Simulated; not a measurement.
# AuCoF6, a composed functional +U: a self-consistent calculation at fixed positions

Program: an electronic-structure code (development build), plane waves with its own PAW datasets. The cell is a known structure type with other elements put in, at an estimated volume. It was generated, and needn't be a real material.

## Input

Lengths are in Å, energies in eV and positions fractional. Keys for the starting density, mixing and convergence are left out.

```yaml
crystal:
  lattice:
    - [3.462355, 1.998993, 2.252498]
    - [-3.462355, 1.998993, 2.252498]
    - [0.0, -3.997985, 2.252498]
  atoms:
    - { symbol: Au, position: [0.5, 0.5001, 0.5] }
    - { symbol: Co, position: [0.0, 0.0, 0.0] }
    - { symbol: F, position: [0.2787, 0.2787, 0.9493] }
    - { symbol: F, position: [0.9493, 0.2787, 0.2787] }
    - { symbol: F, position: [0.2787, 0.9493, 0.2787] }
    - { symbol: F, position: [0.0507, 0.7213, 0.7213] }
    - { symbol: F, position: [0.7213, 0.7213, 0.0507] }
    - { symbol: F, position: [0.7213, 0.0507, 0.7213] }
kpoints:
  mp_grid: { grid: [4, 4, 4], shift: [0.5, 0.5, 0.5] }
magnetization:
  spin_polarized: false
scf:
  occupations: { method: methfessel_paxton, width: 0.1741 }
  lower_state_search: "off"
hamiltonian:
  pseudopotentials: { kind: paw }
  xc: { exchange: r2scan, correlation: pbe }
  hubbard:
    projectors: all-electron-ortho-atomic
    sites: [{ species: Co, l: d, u_eff: 1.81 }]
basis:
  ecutwfc: 500
```

## Result

- Free energy: -23142.6196 eV per cell, -2892.8274 eV per atom (its zero depends on the PAW datasets)
- Energy extrapolated to zero smearing: -23142.6128 eV per cell
- Valence electrons: 78
- k-points at the start of the run: 20
- Spin: not polarised

Electrons near each atom are the smooth valence density's integral over a sphere (radii in Å: Au 1.40, Co 1.39, F 0.96). The spheres may overlap, only waves up to 11 Å⁻¹ are summed, and the values aren't ionic charges.

| Atom | Electrons |
|---|---|
| Au 1 | 17.15 |
| Co 2 | 19.66 |
| F 3 | 6.73 |
| F 4 | 6.73 |
| F 5 | 6.73 |
| F 6 | 6.73 |
| F 7 | 6.73 |
| F 8 | 6.73 |

Eigenvalues of the Hubbard occupation matrices (for one spin):

- Co 2 3d: 0.38 0.38 0.89 0.89 0.91

Long-wave Fourier components of the smooth valence density, as its integral over the cell times exp(-iG·r), in electrons:

| h k l | d, Å | Re | Im |
|---|---|---|---|
| 0 0 1 | 4.485 | 6.87 | 0.00 |
| 1 0 0 | 4.485 | 6.87 | 0.00 |
| 0 1 0 | 4.485 | 6.87 | 0.01 |
| 1 0 -1 | 3.462 | 26.4 | 0.00 |
| 0 1 -1 | 3.462 | 26.4 | -0.01 |
| 1 -1 0 | 3.462 | 26.4 | 0.01 |
| 1 1 0 | 2.944 | 16.5 | -0.01 |
| 0 1 1 | 2.944 | 16.5 | -0.01 |
| 1 0 1 | 2.944 | 16.5 | 0.00 |
| 1 1 -1 | 2.741 | 12.5 | 0.01 |
| 1 -1 -1 | 2.741 | 12.5 | -0.01 |
| 1 -1 1 | 2.741 | 12.5 | -0.01 |
| 1 1 1 | 2.252 | -25.2 | 0.01 |
| 0 0 2 | 2.243 | 9.41 | 0.00 |

This state isn't known to be the ground state.
